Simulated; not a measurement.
# Mo5V4, PBE: a self-consistent calculation at fixed positions

Program: an electronic-structure code (development build), plane waves with its own PAW datasets. The cell is a known structure type with other elements put in, then strained and with its atoms displaced. It was generated, and needn't be a real material.

## Input

Lengths are in Å, energies in eV and positions fractional. Keys for the starting density, mixing and convergence are left out.

```yaml
crystal:
  lattice:
    - [-0.010295, 0.000282, 3.295374]
    - [4.558125, -4.536531, 1.633072]
    - [4.566236, 4.534347, -1.661523]
  atoms:
    - { symbol: Mo, position: [0.393111, 0.016103, 0.700783] }
    - { symbol: Mo, position: [0.314852, 0.392926, 0.003023] }
    - { symbol: Mo, position: [0.69404, 0.980864, 0.353186] }
    - { symbol: Mo, position: [0.63086, 0.697402, 0.994524] }
    - { symbol: V, position: [0.961866, 0.360924, 0.343678] }
    - { symbol: V, position: [0.315623, 0.673768, 0.348236] }
    - { symbol: V, position: [0.060763, 0.606119, 0.685304] }
    - { symbol: V, position: [0.667207, 0.320036, 0.649925] }
    - { symbol: Mo, position: [0.025942, 0.998275, 0.018395] }
kpoints:
  mp_grid: { grid: [6, 3, 3], shift: [0.0, 0.0, 0.5] }
magnetization:
  spin_polarized: false
scf:
  occupations: { method: fermi_dirac }
  lower_state_search: "off"
hamiltonian:
  pseudopotentials: { kind: paw }
  xc: pbe
basis:
  ecutwfc: 420
```

## Result

- Free energy: -36427.6942 eV per cell, -4047.5216 eV per atom (its zero depends on the PAW datasets)
- Energy extrapolated to zero smearing: -36427.5510 eV per cell
- Valence electrons: 122
- k-points at the start of the run: 28
- Spin: not polarised

Electrons near each atom are the smooth valence density's integral over a sphere (radii in Å: Mo 1.40, V 1.40). The spheres may overlap, only waves up to 11 Å⁻¹ are summed, and the values aren't ionic charges.

| Atom | Electrons |
|---|---|
| Mo 1 | 12.85 |
| Mo 2 | 12.88 |
| Mo 3 | 12.77 |
| Mo 4 | 13.13 |
| V 5 | 12.34 |
| V 6 | 12.46 |
| V 7 | 12.56 |
| V 8 | 12.60 |
| Mo 9 | 12.96 |

Long-wave Fourier components of the smooth valence density, as its integral over the cell times exp(-iG·r), in electrons:

| h k l | d, Å | Re | Im |
|---|---|---|---|
| 0 1 0 | 6.434 | -4.14 | 2.36 |
| 0 0 1 | 6.431 | 0.63 | 1.61 |
| 0 1 1 | 4.562 | 5.94 | 4.07 |
| 0 1 -1 | 4.536 | -2.56 | 6.39 |
| 0 2 0 | 3.217 | 9.71 | 3.22 |
| 0 0 2 | 3.216 | 0.62 | 3.19 |
| 1 0 -1 | 3.106 | -2.96 | -0.43 |
| 1 0 0 | 3.098 | -1.20 | -1.84 |
| 1 1 -1 | 3.097 | 3.33 | 2.42 |
| 1 1 0 | 3.093 | 0.71 | 3.30 |
| 0 2 1 | 2.884 | 8.98 | 3.72 |
| 0 1 2 | 2.883 | -6.68 | 2.42 |
| 0 2 -1 | 2.871 | -4.14 | -1.62 |
| 0 1 -2 | 2.870 | 6.01 | 0.90 |

This state isn't known to be the ground state.
